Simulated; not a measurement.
# KRu4O8, r2SCAN: a self-consistent calculation at fixed positions

Program: an electronic-structure code (development build), plane waves with its own PAW datasets. The cell is strained, with displaced atoms. It was generated, and needn't be a real material.

## Input

Lengths are in Å, energies in eV and positions fractional. Keys for the starting density, mixing and convergence are left out.

```yaml
crystal:
  lattice:
    - [-0.005857, 0.001685, 3.141236]
    - [4.950726, -4.956274, 1.558735]
    - [4.942394, 4.942084, -1.577192]
  atoms:
    - { symbol: K, position: [0.506587, 0.997577, 0.005406] }
    - { symbol: Ru, position: [0.17405, 0.187498, 0.514887] }
    - { symbol: Ru, position: [0.34565, 0.480177, 0.180815] }
    - { symbol: Ru, position: [0.834295, 0.818608, 0.485508] }
    - { symbol: Ru, position: [0.667021, 0.513898, 0.821056] }
    - { symbol: O, position: [0.193561, 0.95181, 0.347217] }
    - { symbol: O, position: [0.154328, 0.652303, 0.95014] }
    - { symbol: O, position: [0.790108, 0.045651, 0.652317] }
    - { symbol: O, position: [0.85814, 0.348529, 0.052546] }
    - { symbol: O, position: [0.177517, 0.386164, 0.69076] }
    - { symbol: O, position: [0.549788, 0.29388, 0.382853] }
    - { symbol: O, position: [0.859909, 0.614032, 0.293667] }
    - { symbol: O, position: [0.462812, 0.697473, 0.612398] }
kpoints:
  mp_grid: { grid: [6, 3, 3], shift: [0.5, 0.0, 0.0] }
magnetization:
  spin_polarized: false
scf:
  occupations: { method: fermi_dirac, width: 0.0629 }
  lower_state_search: "off"
hamiltonian:
  pseudopotentials: { kind: paw }
  xc: r2scan
total_charge: 1
basis:
  ecutwfc: 500
```

## Result

- Free energy: -29660.2758 eV per cell, -2281.5597 eV per atom (its zero depends on the PAW datasets)
- Energy extrapolated to zero smearing: -29660.2238 eV per cell
- Valence electrons: 120
- k-points at the start of the run: 27
- Spin: not polarised

Electrons near each atom are the smooth valence density's integral over a sphere (radii in Å: K 1.40, Ru 1.40, O 0.95). The spheres may overlap, only waves up to 11 Å⁻¹ are summed, and the values aren't ionic charges.

| Atom | Electrons |
|---|---|
| K 1 | 7.81 |
| Ru 2 | 15.69 |
| Ru 3 | 15.65 |
| Ru 4 | 15.54 |
| Ru 5 | 15.53 |
| O 6 | 5.67 |
| O 7 | 5.68 |
| O 8 | 5.68 |
| O 9 | 5.71 |
| O 10 | 5.74 |
| O 11 | 5.75 |
| O 12 | 5.71 |
| O 13 | 5.71 |

Long-wave Fourier components of the smooth valence density, as its integral over the cell times exp(-iG·r), in electrons:

| h k l | d, Å | Re | Im |
|---|---|---|---|
| 0 1 0 | 7.008 | -16.7 | -0.58 |
| 0 0 1 | 6.988 | -16.3 | -0.71 |
| 0 1 -1 | 4.950 | -20.4 | 0.60 |
| 0 1 1 | 4.947 | -21.6 | 0.19 |
| 0 2 0 | 3.504 | 10.3 | 1.22 |
| 0 0 2 | 3.494 | 11.1 | -1.11 |
| 0 2 -1 | 3.133 | 17.7 | -0.37 |
| 0 2 1 | 3.131 | 31.4 | -0.04 |
| 0 1 -2 | 3.128 | 30.0 | -0.18 |
| 0 1 2 | 3.126 | 16.3 | 0.44 |
| 1 0 -1 | 2.997 | -0.87 | 1.30 |
| 1 0 0 | 2.995 | -1.75 | 0.07 |
| 1 1 -1 | 2.993 | -1.90 | -0.92 |
| 1 1 0 | 2.991 | -4.07 | 1.59 |

This state isn't known to be the ground state.
